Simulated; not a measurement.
# Li4Mn2Fe2S8, revPBE: a self-consistent calculation at fixed positions

Program: an electronic-structure code (development build), plane waves with its own PAW datasets. The cell is a known structure type with other elements put in, at an estimated volume. It was generated, and needn't be a real material.

## Input

Lengths are in Å, energies in eV and positions fractional. Keys for the starting density, mixing and convergence are left out.

```yaml
crystal:
  lattice:
    - [6.16329323, 0.0, 0.0]
    - [0.0, 6.52785234, 0.0]
    - [0.00161269, 0.0, 7.71519378]
  atoms:
    - { symbol: Li, position: [0.296, 0.1626, 0.447] }
    - { symbol: Li, position: [0.796, 0.8374, 0.947] }
    - { symbol: Li, position: [0.308, 0.66, 0.207] }
    - { symbol: Li, position: [0.808, 0.34, 0.707] }
    - { symbol: Mn, position: [0.7995, 0.32729, 0.2065] }
    - { symbol: Mn, position: [0.2995, 0.67271, 0.7065] }
    - { symbol: Fe, position: [0.29901, 0.17253, 0.95221] }
    - { symbol: Fe, position: [0.79901, 0.82747, 0.45221] }
    - { symbol: S, position: [0.4287, 0.3297, 0.1985] }
    - { symbol: S, position: [0.9287, 0.6703, 0.6985] }
    - { symbol: S, position: [0.9231, 0.183, 0.9564] }
    - { symbol: S, position: [0.4231, 0.817, 0.4564] }
    - { symbol: S, position: [0.4177, 0.837, 0.9502] }
    - { symbol: S, position: [0.9177, 0.163, 0.4502] }
    - { symbol: S, position: [0.424, 0.342, 0.7082] }
    - { symbol: S, position: [0.924, 0.658, 0.2082] }
kpoints:
  mp_grid: { grid: [3, 3, 3], shift: [0.5, 0.0, 0.5] }
magnetization:
  spin_polarized: false
scf:
  occupations: { method: gaussian, width: 0.0138 }
  lower_state_search: "off"
hamiltonian:
  pseudopotentials: { kind: paw }
  xc: revpbe
basis:
  ecutwfc: 420
```

## Result

- Free energy: -24837.4045 eV per cell, -1552.3378 eV per atom (its zero depends on the PAW datasets)
- Energy extrapolated to zero smearing: -24837.4029 eV per cell
- Valence electrons: 122
- k-points at the start of the run: 10
- Spin: not polarised

Electrons near each atom are the smooth valence density's integral over a sphere (radii in Å: Li 1.40, Mn 1.40, Fe 1.40, S 1.32). The spheres may overlap, only waves up to 11 Å⁻¹ are summed, and the values aren't ionic charges.

| Atom | Electrons |
|---|---|
| Li 1 | 2.97 |
| Li 2 | 2.97 |
| Li 3 | 3.11 |
| Li 4 | 3.11 |
| Mn 5 | 14.59 |
| Mn 6 | 14.59 |
| Fe 7 | 15.61 |
| Fe 8 | 15.61 |
| S 9 | 5.38 |
| S 10 | 5.38 |
| S 11 | 5.37 |
| S 12 | 5.37 |
| S 13 | 5.37 |
| S 14 | 5.37 |
| S 15 | 5.34 |
| S 16 | 5.34 |

Long-wave Fourier components of the smooth valence density, as its integral over the cell times exp(-iG·r), in electrons:

| h k l | d, Å | Re | Im |
|---|---|---|---|
| 0 1 0 | 6.528 | -0.09 | 0.00 |
| 0 1 1 | 4.983 | -12.4 | -25.9 |
| 0 1 -1 | 4.983 | 12.4 | -25.9 |
| 1 0 1 | 4.816 | 20.6 | -24.0 |
| 1 0 -1 | 4.815 | -31.2 | -7.66 |
| 1 1 0 | 4.481 | -1.22 | 0.10 |
| 1 -1 0 | 4.481 | 1.22 | -0.10 |
| 1 1 1 | 3.875 | -9.51 | -9.95 |
| 1 -1 1 | 3.875 | -9.51 | -9.95 |
| 1 1 -1 | 3.875 | 1.42 | -13.3 |
| 1 -1 -1 | 3.875 | 1.42 | -13.3 |
| 0 0 2 | 3.858 | 0.79 | 2.73 |
| 0 1 2 | 3.321 | 31.4 | 20.7 |
| 0 1 -2 | 3.321 | 31.4 | -20.7 |

This state isn't known to be the ground state.
